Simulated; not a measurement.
# Si3Mo10B3, PBE: a self-consistent calculation at fixed positions

Program: an electronic-structure code (development build), plane waves with its own PAW datasets. The cell is a crystal's, with a point defect. It was generated, and needn't be a real material.

## Input

Lengths are in Å, energies in eV and positions fractional. Keys for the starting density, mixing and convergence are left out.

```yaml
crystal:
  lattice:
    - [-0.045494, 5.884462, 0.023285]
    - [5.990459, -0.045494, 0.018903]
    - [2.955142, 2.898124, -5.444562]
  atoms:
    - { symbol: Si, position: [0.248941, 0.25593, 0.496917] }
    - { symbol: Si, position: [0.751044, 0.749052, 0.494648] }
    - { symbol: Mo, position: [0.814038, 0.302613, 0.713972] }
    - { symbol: Mo, position: [0.303268, 0.479876, 0.722584] }
    - { symbol: Mo, position: [0.497045, 0.979791, 0.711061] }
    - { symbol: Mo, position: [0.983327, 0.793198, 0.728088] }
    - { symbol: Mo, position: [0.692864, 0.515825, 0.271023] }
    - { symbol: Mo, position: [0.20394, 0.725667, 0.280032] }
    - { symbol: Mo, position: [0.017449, 0.182388, 0.300862] }
    - { symbol: Mo, position: [0.503177, 0.995331, 0.288989] }
    - { symbol: Mo, position: [0.003654, 0.99005, 0.989703] }
    - { symbol: Mo, position: [0.495706, 0.520734, 0.992049] }
    - { symbol: B, position: [0.867236, 0.391296, 0.988293] }
    - { symbol: B, position: [0.363655, 0.118901, 0.004579] }
    - { symbol: B, position: [0.129613, 0.617154, 0.987724] }
    - { symbol: Si, position: [0.609677, 0.872746, 0.993887] }
kpoints:
  mp_grid: { grid: [4, 4, 4], shift: [0.5, 0.0, 0.0] }
magnetization:
  spin_polarized: false
scf:
  occupations: { method: fermi_dirac }
  lower_state_search: "off"
hamiltonian:
  pseudopotentials: { kind: paw }
  xc: pbe
basis:
  ecutwfc: 420
```

## Result

- Free energy: -51936.4743 eV per cell, -3246.0296 eV per atom (its zero depends on the PAW datasets)
- Energy extrapolated to zero smearing: -51936.3212 eV per cell
- Valence electrons: 161
- k-points at the start of the run: 32
- Spin: not polarised

Electrons near each atom are the smooth valence density's integral over a sphere (radii in Å: Si 1.40, Mo 1.40, B 1.15). The spheres may overlap, only waves up to 11 Å⁻¹ are summed, and the values aren't ionic charges.

| Atom | Electrons |
|---|---|
| Si 1 | 4.28 |
| Si 2 | 4.30 |
| Mo 3 | 13.12 |
| Mo 4 | 13.10 |
| Mo 5 | 13.29 |
| Mo 6 | 13.31 |
| Mo 7 | 13.15 |
| Mo 8 | 13.38 |
| Mo 9 | 12.97 |
| Mo 10 | 13.21 |
| Mo 11 | 13.29 |
| Mo 12 | 13.47 |
| B 13 | 3.21 |
| B 14 | 3.34 |
| B 15 | 3.29 |
| Si 16 | 5.85 |

Long-wave Fourier components of the smooth valence density, as its integral over the cell times exp(-iG·r), in electrons:

| h k l | d, Å | Re | Im |
|---|---|---|---|
| 0 0 1 | 5.465 | 8.36 | 1.90 |
| 0 1 0 | 5.267 | 2.41 | 5.25 |
| 0 1 1 | 5.239 | -0.47 | 1.02 |
| 1 0 0 | 5.198 | -0.61 | -1.13 |
| 1 0 1 | 5.164 | -2.31 | 2.06 |
| 1 -1 0 | 4.230 | -2.29 | 1.05 |
| 1 1 1 | 4.166 | -6.73 | -1.01 |
| 1 -1 -1 | 3.347 | 18.3 | -1.12 |
| 1 -1 1 | 3.343 | 12.9 | -1.80 |
| 1 1 0 | 3.329 | 16.1 | -3.89 |
| 1 1 2 | 3.297 | 13.4 | 3.53 |
| 0 1 -1 | 3.122 | -3.69 | 5.24 |
| 1 0 -1 | 3.109 | 1.22 | -2.09 |
| 0 1 2 | 3.104 | -0.79 | 1.05 |

This state isn't known to be the ground state.
